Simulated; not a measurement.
# SmHg3, r2SCAN +U with spin-orbit coupling: a self-consistent calculation at fixed positions

Program: an electronic-structure code (development build), plane waves with its own PAW datasets. The cell is a known structure type with other elements put in, at an estimated volume. It was generated, and needn't be a real material.

## Input

Lengths are in Å, energies in eV and positions fractional. Keys for the starting density, mixing and convergence are left out.

```yaml
crystal:
  lattice:
    - [4.666792, 0.0, 0.0]
    - [0.0, 4.666792, 0.0]
    - [0.0, 0.0, 4.666792]
  atoms:
    - { symbol: Sm, position: [0.0, 0.0, 0.0] }
    - { symbol: Hg, position: [0.0, 0.5, 0.5] }
    - { symbol: Hg, position: [0.5, 0.0, 0.5] }
    - { symbol: Hg, position: [0.5, 0.5, 0.0] }
kpoints:
  mp_grid: { grid: [4, 4, 4], shift: [0.0, 0.0, 0.0] }
magnetization:
  noncollinear: true
  spin_orbit: true
scf:
  occupations: { method: fermi_dirac, width: 0.0177 }
hamiltonian:
  pseudopotentials: { kind: paw_fr }
  xc: r2scan
  hubbard:
    projectors: all-electron-ortho-atomic
    sites: [{ species: Sm, l: f, u: 3.32, j: 0.77 }]
basis:
  ecutwfc: 500
```

## Result

- Free energy: -49647.7529 eV per cell, -12411.9382 eV per atom (its zero depends on the PAW datasets)
- Energy extrapolated to zero smearing: -49647.7503 eV per cell
- Valence electrons: 76
- k-points at the start of the run: 10
- Spin: spinor wavefunctions, with every site's spin moment under 0.01 μB

Electrons near each atom are the smooth valence density's integral over a sphere (radii in Å: Sm 1.40, Hg 1.40). The spheres may overlap, only waves up to 11 Å⁻¹ are summed, and the values aren't ionic charges.

| Atom | Electrons |
|---|---|
| Sm 1 | 13.74 |
| Hg 2 | 18.61 |
| Hg 3 | 18.61 |
| Hg 4 | 18.61 |

Eigenvalues of the Hubbard occupation matrices (spin and orbital together):

- Sm 1 4f: 0.00 0.00 0.00 0.00 0.00 0.00 0.00 0.00 0.97 0.97 0.97 0.97 0.98 0.98

Long-wave Fourier components of the smooth valence density, as its integral over the cell times exp(-iG·r), in electrons:

| h k l | d, Å | Re | Im |
|---|---|---|---|
| 0 0 1 | 4.667 | -4.30 | 0.00 |
| 0 1 0 | 4.667 | -4.30 | 0.00 |
| 1 0 0 | 4.667 | -4.30 | 0.00 |
| 0 1 1 | 3.300 | -3.98 | 0.00 |
| 0 1 -1 | 3.300 | -3.98 | 0.00 |
| 1 0 1 | 3.300 | -3.98 | 0.00 |
| 1 0 -1 | 3.300 | -3.98 | 0.00 |
| 1 1 0 | 3.300 | -3.98 | 0.00 |
| 1 -1 0 | 3.300 | -3.98 | 0.00 |
| 1 1 1 | 2.694 | 41.8 | 0.00 |
| 1 1 -1 | 2.694 | 41.8 | 0.00 |
| 1 -1 1 | 2.694 | 41.8 | 0.00 |
| 1 -1 -1 | 2.694 | 41.8 | 0.00 |
| 0 0 2 | 2.333 | 35.6 | 0.00 |

A later search on this cell and these settings reached a state 858 meV per atom lower, so the state above isn't the ground state. An open f shell has many self-consistent states, and a run often ends in a higher one.
